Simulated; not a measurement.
# HfGe6Fe6, PBE: a self-consistent calculation at fixed positions

Program: an electronic-structure code (development build), plane waves with its own PAW datasets. The cell matches entry 1008889 of the Crystallography Open Database, at 1.023 times its volume per atom.

## Input

Lengths are in Å, energies in eV and positions fractional. Keys for the starting density, mixing and convergence are left out.

```yaml
crystal:
  lattice:
    - [5.063628, 0.0, 0.0]
    - [-2.531814, 4.385233, 0.0]
    - [0.0, 0.0, 8.076513]
  atoms:
    - { symbol: Hf, position: [0.0, 0.0, 0.0] }
    - { symbol: Ge, position: [0.3333, 0.6667, 0.5] }
    - { symbol: Ge, position: [0.6666, 0.3333, 0.5] }
    - { symbol: Ge, position: [0.3333, 0.6667, 0.0] }
    - { symbol: Ge, position: [0.6666, 0.3333, 0.0] }
    - { symbol: Ge, position: [0.0, 0.0, 0.341] }
    - { symbol: Ge, position: [0.0, 0.0, 0.659] }
    - { symbol: Fe, position: [0.5, 0.0, 0.248] }
    - { symbol: Fe, position: [0.5, 0.5, 0.248] }
    - { symbol: Fe, position: [0.0, 0.5, 0.248] }
    - { symbol: Fe, position: [0.0, 0.5, 0.752] }
    - { symbol: Fe, position: [0.5, 0.5, 0.752] }
    - { symbol: Fe, position: [0.5, 0.0, 0.752] }
kpoints:
  mp_grid: { grid: [4, 4, 3], shift: [0.0, 0.0, 0.0] }
magnetization:
  spin_polarized: false
scf:
  occupations: { method: fermi_dirac }
  lower_state_search: "off"
hamiltonian:
  pseudopotentials: { kind: paw }
  xc: pbe
basis:
  ecutwfc: 420
```

## Result

- Free energy: -68376.1997 eV per cell, -5259.7077 eV per atom (its zero depends on the PAW datasets)
- Energy extrapolated to zero smearing: -68375.8290 eV per cell
- Valence electrons: 206
- k-points at the start of the run: 14
- Spin: not polarised

Electrons near each atom are the smooth valence density's integral over a sphere (radii in Å: Hf 1.40, Ge 1.40, Fe 1.40). The spheres may overlap, only waves up to 11 Å⁻¹ are summed, and the values aren't ionic charges.

| Atom | Electrons |
|---|---|
| Hf 1 | 23.90 |
| Ge 2 | 13.24 |
| Ge 3 | 13.24 |
| Ge 4 | 13.39 |
| Ge 5 | 13.39 |
| Ge 6 | 13.13 |
| Ge 7 | 13.13 |
| Fe 8 | 16.11 |
| Fe 9 | 16.11 |
| Fe 10 | 16.11 |
| Fe 11 | 16.11 |
| Fe 12 | 16.11 |
| Fe 13 | 16.11 |

Long-wave Fourier components of the smooth valence density, as its integral over the cell times exp(-iG·r), in electrons:

| h k l | d, Å | Re | Im |
|---|---|---|---|
| 0 0 1 | 8.076 | 11.2 | 0.00 |
| 0 1 0 | 4.385 | -6.03 | 0.00 |
| 1 0 0 | 4.385 | -6.05 | -0.01 |
| 1 -1 0 | 4.385 | -6.05 | -0.01 |
| 0 0 2 | 4.038 | -23.4 | 0.00 |
| 0 1 1 | 3.854 | 7.76 | 0.00 |
| 0 1 -1 | 3.854 | 7.76 | 0.00 |
| 1 0 1 | 3.854 | 7.76 | 0.00 |
| 1 0 -1 | 3.854 | 7.76 | 0.00 |
| 1 -1 1 | 3.854 | 7.76 | 0.00 |
| 1 -1 -1 | 3.854 | 7.76 | 0.00 |
| 0 1 2 | 2.971 | 12.9 | 0.00 |
| 0 1 -2 | 2.971 | 12.9 | 0.00 |
| 1 0 2 | 2.971 | 12.9 | -0.01 |

This state isn't known to be the ground state.
